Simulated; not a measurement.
# VO3Sr, PBE +U: a self-consistent calculation at fixed positions

Program: an electronic-structure code (development build), plane waves with its own PAW datasets. The cell is a known structure type with other elements put in, at an estimated volume. It was generated, and needn't be a real material.

## Input

Lengths are in Å, energies in eV and positions fractional. Keys for the starting density, mixing and convergence are left out.

```yaml
crystal:
  lattice:
    - [3.98675817, 0.0, 0.0]
    - [0.0, 3.98675817, 0.0]
    - [0.0, 0.0, 3.98675817]
  atoms:
    - { symbol: V, position: [0.0, 0.0, 0.0], spin: 2.0 }
    - { symbol: O, position: [0.5, 0.0, 0.0] }
    - { symbol: O, position: [0.0, 0.5, 0.0] }
    - { symbol: O, position: [0.0, 0.0, 0.5] }
    - { symbol: Sr, position: [0.5, 0.5, 0.5] }
kpoints:
  mp_grid: { grid: [5, 5, 5], shift: [0.5, 0.5, 0.5] }
magnetization:
  spin_polarized: true
scf:
  occupations: { method: fermi_dirac }
hamiltonian:
  pseudopotentials: { kind: paw }
  xc: pbe
  hubbard:
    sites: [{ species: V, l: d, u_eff: 1.91 }]
    projectors: all-electron-ortho-atomic
basis:
  ecutwfc: 420
```

## Result

- Free energy: -8163.0502 eV per cell, -1632.6100 eV per atom (its zero depends on the PAW datasets)
- Energy extrapolated to zero smearing: -8163.0196 eV per cell
- Valence electrons: 41
- k-points at the start of the run: 63 (the crystal's symmetry wasn't imposed)
- Spin: collinear
- Total spin moment of the cell: about 1.0 μB

Electrons near each atom are the smooth valence density's integral over a sphere (radii in Å: V 1.40, O 0.95, Sr 1.40). The spheres may overlap, only waves up to 11 Å⁻¹ are summed, and the values aren't ionic charges. The spin moments are the program's own, from other spheres that don't overlap.

| Atom | Electrons | Spin moment, μB |
|---|---|---|
| V 1 | 12.81 | 0.93 |
| O 2 | 5.67 | -0.06 |
| O 3 | 5.67 | -0.06 |
| O 4 | 5.67 | -0.06 |
| Sr 5 | 8.01 | 0.00 |

Eigenvalues of the Hubbard occupation matrices (spin up; spin down):

- V 1 3d: 0.31 0.31 0.44 0.44 0.74; 0.15 0.16 0.16 0.28 0.28

Long-wave Fourier components of the smooth valence density, as its integral over the cell times exp(-iG·r), in electrons:

| h k l | d, Å | Re | Im |
|---|---|---|---|
| 0 0 1 | 3.987 | 8.68 | 0.00 |
| 0 1 0 | 3.987 | 8.68 | 0.00 |
| 1 0 0 | 3.987 | 8.68 | 0.00 |
| 0 1 1 | 2.819 | 7.76 | 0.00 |
| 0 1 -1 | 2.819 | 7.72 | 0.00 |
| 1 0 1 | 2.819 | 7.72 | 0.00 |
| 1 0 -1 | 2.819 | 7.76 | 0.00 |
| 1 1 0 | 2.819 | 7.76 | 0.00 |
| 1 -1 0 | 2.819 | 7.72 | 0.00 |
| 1 1 1 | 2.302 | -7.36 | 0.00 |
| 1 1 -1 | 2.302 | -7.36 | 0.00 |
| 1 -1 1 | 2.302 | -7.40 | 0.00 |
| 1 -1 -1 | 2.302 | -7.36 | 0.00 |
| 0 0 2 | 1.993 | 16.9 | 0.00 |

This state isn't known to be the ground state.
